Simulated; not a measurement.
# Tl2Pr6, a composed functional: a self-consistent calculation at fixed positions

Program: an electronic-structure code (development build), plane waves with its own PAW datasets. The cell is strained, with displaced atoms. It was generated, and needn't be a real material.

## Input

Lengths are in Å, energies in eV and positions fractional. Keys for the starting density, mixing and convergence are left out.

```yaml
crystal:
  lattice:
    - [10.000322, 0.111312, -0.028732]
    - [0.055656, 4.972016, 0.036445]
    - [-0.014366, 0.036445, 4.880099]
  atoms:
    - { symbol: Tl, position: [0.00782, 0.985341, 0.998137] }
    - { symbol: Tl, position: [0.505089, 0.981694, 0.018225] }
    - { symbol: Pr, position: [0.992823, 0.503849, 0.49645] }
    - { symbol: Pr, position: [0.495314, 0.48155, 0.508232] }
    - { symbol: Pr, position: [0.246822, 0.003224, 0.486082] }
    - { symbol: Pr, position: [0.749355, 0.98545, 0.521379] }
    - { symbol: Pr, position: [0.243125, 0.518425, 0.99963] }
    - { symbol: Pr, position: [0.751239, 0.506393, 0.99241] }
kpoints:
  mp_grid: { grid: [2, 4, 4], shift: [0.0, 0.5, 0.0] }
magnetization:
  spin_polarized: false
scf:
  occupations: { method: fermi_dirac, width: 0.1301 }
  lower_state_search: "off"
hamiltonian:
  pseudopotentials: { kind: paw }
  xc: { exchange: rpw86, correlation: pbe }
basis:
  ecutwfc: 420
```

## Result

- Free energy: -65012.5261 eV per cell, -8126.5658 eV per atom (its zero depends on the PAW datasets)
- Energy extrapolated to zero smearing: -65010.7852 eV per cell
- Valence electrons: 104
- k-points at the start of the run: 16
- Spin: not polarised

Electrons near each atom are the smooth valence density's integral over a sphere (radii in Å: Tl 1.40, Pr 1.40). The spheres may overlap, only waves up to 11 Å⁻¹ are summed, and the values aren't ionic charges.

| Atom | Electrons |
|---|---|
| Tl 1 | 11.41 |
| Tl 2 | 11.39 |
| Pr 3 | 10.51 |
| Pr 4 | 10.48 |
| Pr 5 | 10.50 |
| Pr 6 | 10.51 |
| Pr 7 | 10.51 |
| Pr 8 | 10.51 |

Long-wave Fourier components of the smooth valence density, as its integral over the cell times exp(-iG·r), in electrons:

| h k l | d, Å | Re | Im |
|---|---|---|---|
| 1 0 0 | 9.998 | 0.79 | -0.01 |
| 2 0 0 | 4.999 | 1.73 | -1.38 |
| 0 1 0 | 4.971 | 1.80 | 3.38 |
| 0 0 1 | 4.880 | 1.92 | 0.12 |
| 1 1 0 | 4.491 | -0.70 | 0.63 |
| 1 -1 0 | 4.412 | 0.01 | -1.40 |
| 1 0 -1 | 4.396 | 2.57 | -0.81 |
| 1 0 1 | 4.375 | -1.88 | 0.30 |
| 2 1 0 | 3.565 | 2.77 | -2.72 |
| 0 1 1 | 3.508 | 2.66 | 1.80 |
| 2 0 -1 | 3.502 | 2.63 | -1.17 |
| 2 -1 0 | 3.486 | 2.37 | -1.64 |
| 2 0 1 | 3.481 | 2.49 | -3.73 |
| 0 1 -1 | 3.457 | 2.64 | 3.84 |

This state isn't known to be the ground state.
